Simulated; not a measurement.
# F11Hf2VNa, r2SCAN: a self-consistent calculation at fixed positions

Program: an electronic-structure code (development build), plane waves with its own PAW datasets. The cell is a slab in vacuum. It was generated, and needn't be a real material.

## Input

Lengths are in Å, energies in eV and positions fractional. Keys for the starting density, mixing and convergence are left out.

```yaml
crystal:
  lattice:
    - [7.488384, 0.0, 0.0]
    - [1.643788, -5.273166, 0.0]
    - [0.0, 0.0, 21.42512315]
  atoms:
    - { symbol: F, position: [0.066254, 0.431797, 0.58508155] }
    - { symbol: F, position: [0.141954, 0.795673, 0.44978081] }
    - { symbol: Hf, position: [0.798766, 0.505777, 0.40623866] }
    - { symbol: Hf, position: [0.259927, 0.50178, 0.39673051] }
    - { symbol: V, position: [0.569252, 0.163012, 0.5223679] }
    - { symbol: F, position: [0.482292, 0.55673, 0.40114863] }
    - { symbol: F, position: [0.822719, 0.994197, 0.5728202] }
    - { symbol: F, position: [0.422222, 0.945531, 0.57989564] }
    - { symbol: F, position: [0.376767, 0.287272, 0.46648553] }
    - { symbol: F, position: [0.745815, 0.335328, 0.47677724] }
    - { symbol: F, position: [0.140072, 0.894971, 0.60326949] }
    - { symbol: F, position: [0.036519, 0.382637, 0.4495171] }
    - { symbol: Na, position: [0.104635, 0.165174, 0.52677404] }
    - { symbol: F, position: [0.495772, 0.461442, 0.58330181] }
    - { symbol: F, position: [0.705779, 0.80298, 0.46573919] }
kpoints:
  mp_grid: { grid: [3, 4, 1], shift: [0.0, 0.5, 0.0] }
magnetization:
  spin_polarized: false
scf:
  occupations: { method: fermi_dirac }
  lower_state_search: "off"
hamiltonian:
  pseudopotentials: { kind: paw }
  xc: r2scan
efield:
  axis: 3
  dipole_correction: true
basis:
  ecutwfc: 500
```

## Result

- Free energy: -44776.0034 eV per cell, -2985.0669 eV per atom (its zero depends on the PAW datasets)
- Energy extrapolated to zero smearing: -44775.7234 eV per cell
- Valence electrons: 151
- k-points at the start of the run: 6
- Spin: not polarised

Electrons near each atom are the smooth valence density's integral over a sphere (radii in Å: F 0.96, Hf 1.40, V 1.40, Na 1.40). The spheres may overlap, only waves up to 11 Å⁻¹ are summed, and the values aren't ionic charges.

| Atom | Electrons |
|---|---|
| F 1 | 6.54 |
| F 2 | 6.72 |
| Hf 3 | 24.18 |
| Hf 4 | 24.52 |
| V 5 | 12.03 |
| F 6 | 6.91 |
| F 7 | 6.54 |
| F 8 | 6.51 |
| F 9 | 6.86 |
| F 10 | 6.82 |
| F 11 | 6.42 |
| F 12 | 6.82 |
| Na 13 | 8.83 |
| F 14 | 6.52 |
| F 15 | 6.72 |

Long-wave Fourier components of the smooth valence density, as its integral over the cell times exp(-iG·r), in electrons:

| h k l | d, Å | Re | Im |
|---|---|---|---|
| 0 0 1 | 21.425 | -133 | -20.8 |
| 0 0 2 | 10.713 | 84.8 | 32.4 |
| 1 0 0 | 7.149 | 0.23 | -5.54 |
| 0 0 3 | 7.142 | -26.1 | -30.9 |
| 1 0 1 | 6.782 | 1.11 | 2.15 |
| 1 0 -1 | 6.782 | -0.47 | 3.70 |
| 1 0 2 | 5.947 | -3.60 | 5.54 |
| 1 0 -2 | 5.947 | 0.23 | 1.42 |
| 0 0 4 | 5.356 | -23.4 | 19.2 |
| 0 1 0 | 5.273 | -40.8 | -14.2 |
| 0 1 1 | 5.120 | 34.5 | 49.2 |
| 0 1 -1 | 5.120 | 29.4 | -19.3 |
| 1 0 3 | 5.053 | 6.48 | -14.3 |
| 1 0 -3 | 5.053 | -0.04 | -6.15 |

This state isn't known to be the ground state.
